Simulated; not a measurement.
# Ca2O10CsTa3, PBEsol: a self-consistent calculation at fixed positions

Program: an electronic-structure code (development build), plane waves with its own PAW datasets. The cell is a known structure type with other elements put in, at an estimated volume. It was generated, and needn't be a real material.

## Input

Lengths are in Å, energies in eV and positions fractional. Keys for the starting density, mixing and convergence are left out.

```yaml
crystal:
  lattice:
    - [3.868015, 0.0, 0.0]
    - [0.0, 3.868015, 0.0]
    - [0.0, 0.0, 15.085788]
  atoms:
    - { symbol: Ca, position: [0.5, 0.5, 0.146] }
    - { symbol: Ca, position: [0.5, 0.5, 0.854] }
    - { symbol: O, position: [0.0, 0.0, 0.404] }
    - { symbol: O, position: [0.0, 0.0, 0.596] }
    - { symbol: O, position: [0.0, 0.5, 0.264] }
    - { symbol: O, position: [0.5, 0.0, 0.264] }
    - { symbol: O, position: [0.0, 0.5, 0.736] }
    - { symbol: O, position: [0.5, 0.0, 0.736] }
    - { symbol: O, position: [0.0, 0.5, 0.0] }
    - { symbol: O, position: [0.5, 0.0, 0.0] }
    - { symbol: O, position: [0.0, 0.0, 0.122] }
    - { symbol: O, position: [0.0, 0.0, 0.878] }
    - { symbol: Cs, position: [0.5, 0.5, 0.5] }
    - { symbol: Ta, position: [0.0, 0.0, 0.0] }
    - { symbol: Ta, position: [0.0, 0.0, 0.2835] }
    - { symbol: Ta, position: [0.0, 0.0, 0.7165] }
kpoints:
  mp_grid: { grid: [5, 5, 2], shift: [0.0, 0.0, 0.0] }
magnetization:
  spin_polarized: false
scf:
  occupations: { method: gaussian, width: 0.2107 }
  lower_state_search: "off"
hamiltonian:
  pseudopotentials: { kind: paw }
  xc: pbesol
basis:
  ecutwfc: 420
```

## Result

- Free energy: -44221.5654 eV per cell, -2763.8478 eV per atom (its zero depends on the PAW datasets)
- Energy extrapolated to zero smearing: -44221.5654 eV per cell
- Valence electrons: 128
- k-points at the start of the run: 12
- Spin: not polarised

Electrons near each atom are the smooth valence density's integral over a sphere (radii in Å: Ca 1.40, O 0.95, Cs 1.40, Ta 1.40). The spheres may overlap, only waves up to 11 Å⁻¹ are summed, and the values aren't ionic charges.

| Atom | Electrons |
|---|---|
| Ca 1 | 8.35 |
| Ca 2 | 8.35 |
| O 3 | 5.68 |
| O 4 | 5.68 |
| O 5 | 5.81 |
| O 6 | 5.81 |
| O 7 | 5.81 |
| O 8 | 5.81 |
| O 9 | 5.84 |
| O 10 | 5.84 |
| O 11 | 5.78 |
| O 12 | 5.78 |
| Cs 13 | 6.70 |
| Ta 14 | 12.81 |
| Ta 15 | 12.22 |
| Ta 16 | 12.22 |

Long-wave Fourier components of the smooth valence density, as its integral over the cell times exp(-iG·r), in electrons:

| h k l | d, Å | Re | Im |
|---|---|---|---|
| 0 0 1 | 15.086 | 19.0 | 0.00 |
| 0 0 2 | 7.543 | -13.1 | 0.00 |
| 0 0 3 | 5.029 | 13.0 | 0.00 |
| 0 1 0 | 3.868 | 27.2 | 0.00 |
| 1 0 0 | 3.868 | 27.2 | 0.00 |
| 0 0 4 | 3.771 | 23.1 | 0.00 |
| 0 1 2 | 3.442 | -2.79 | 0.00 |
| 0 1 -2 | 3.442 | -2.79 | 0.00 |
| 1 0 2 | 3.442 | -2.79 | 0.00 |
| 1 0 -2 | 3.442 | -2.79 | 0.00 |
| 0 1 3 | 3.066 | 24.1 | 0.00 |
| 0 1 -3 | 3.066 | 24.1 | 0.00 |
| 1 0 3 | 3.066 | 24.1 | 0.00 |
| 1 0 -3 | 3.066 | 24.1 | 0.00 |

This state isn't known to be the ground state.
